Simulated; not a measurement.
# Se8Lu4Hg2, a composed functional: a self-consistent calculation at fixed positions

Program: an electronic-structure code (development build), plane waves with its own PAW datasets. The cell is a known structure type with other elements put in, at an estimated volume, with no exact symmetry. It was generated, and needn't be a real material.

## Input

Lengths are in Å, energies in eV and positions fractional. Keys for the starting density, mixing and convergence are left out.

```yaml
crystal:
  lattice:
    - [0.008155, 5.76186457, 5.75278917]
    - [5.73335375, 0.00936538, 5.75157878]
    - [5.73849615, 5.76579659, 0.00422298]
  atoms:
    - { symbol: Se, position: [0.346403, 0.368961, 0.401358] }
    - { symbol: Se, position: [0.407212, 0.912011, 0.879606] }
    - { symbol: Se, position: [0.388908, 0.425967, 0.850055] }
    - { symbol: Se, position: [0.92727, 0.353974, 0.869951] }
    - { symbol: Se, position: [0.878049, 0.371591, 0.375358] }
    - { symbol: Se, position: [0.903125, 0.860409, 0.843269] }
    - { symbol: Se, position: [0.403634, 0.862208, 0.317036] }
    - { symbol: Se, position: [0.873666, 0.861982, 0.406359] }
    - { symbol: Lu, position: [0.622276, 0.601738, 0.625544] }
    - { symbol: Lu, position: [0.131206, 0.602526, 0.593145] }
    - { symbol: Lu, position: [0.617974, 0.649932, 0.100812] }
    - { symbol: Lu, position: [0.658299, 0.11561, 0.618699] }
    - { symbol: Hg, position: [0.00568, 0.969891, 0.01618] }
    - { symbol: Hg, position: [0.275936, 0.247591, 0.202933] }
kpoints:
  mp_grid: { grid: [3, 3, 3], shift: [0.5, 0.5, 0.5] }
magnetization:
  spin_polarized: false
scf:
  occupations: { method: fermi_dirac }
  lower_state_search: "off"
hamiltonian:
  pseudopotentials: { kind: paw }
  xc:
    exchange: { pbe: { weight: 1.0, kappa: 1.131, mu: 0.2744 } }
    correlation: lyp
basis:
  ecutwfc: 420
```

## Result

- Free energy: -131047.8789 eV per cell, -9360.5628 eV per atom (its zero depends on the PAW datasets)
- Energy extrapolated to zero smearing: -131047.8769 eV per cell
- Valence electrons: 268
- k-points at the start of the run: 14
- Spin: not polarised

Electrons near each atom are the smooth valence density's integral over a sphere (radii in Å: Se 1.40, Lu 1.40, Hg 1.40). The spheres may overlap, only waves up to 11 Å⁻¹ are summed, and the values aren't ionic charges.

| Atom | Electrons |
|---|---|
| Se 1 | 15.24 |
| Se 2 | 15.27 |
| Se 3 | 15.41 |
| Se 4 | 15.17 |
| Se 5 | 15.18 |
| Se 6 | 15.20 |
| Se 7 | 15.27 |
| Se 8 | 15.29 |
| Lu 9 | 22.91 |
| Lu 10 | 23.04 |
| Lu 11 | 22.99 |
| Lu 12 | 22.91 |
| Hg 13 | 18.62 |
| Hg 14 | 18.71 |

Long-wave Fourier components of the smooth valence density, as its integral over the cell times exp(-iG·r), in electrons:

| h k l | d, Å | Re | Im |
|---|---|---|---|
| 1 1 1 | 6.644 | -23.8 | -21.5 |
| 0 0 1 | 6.638 | -13.3 | 16.0 |
| 1 0 0 | 6.632 | -12.7 | 12.6 |
| 0 1 0 | 6.630 | -16.1 | 17.5 |
| 1 0 1 | 5.759 | -15.5 | -5.10 |
| 1 1 0 | 5.750 | -5.59 | 5.25 |
| 0 1 1 | 5.732 | 14.9 | -1.64 |
| 2 1 1 | 4.071 | 30.8 | -17.8 |
| 1 1 2 | 4.067 | 24.1 | 9.36 |
| 0 1 -1 | 4.067 | 31.6 | 11.2 |
| 1 2 1 | 4.061 | 24.6 | -15.7 |
| 1 0 -1 | 4.058 | 25.1 | -12.0 |
| 1 -1 0 | 4.058 | 30.8 | 13.8 |
| 2 1 2 | 3.474 | 61.4 | -24.1 |

This state isn't known to be the ground state.
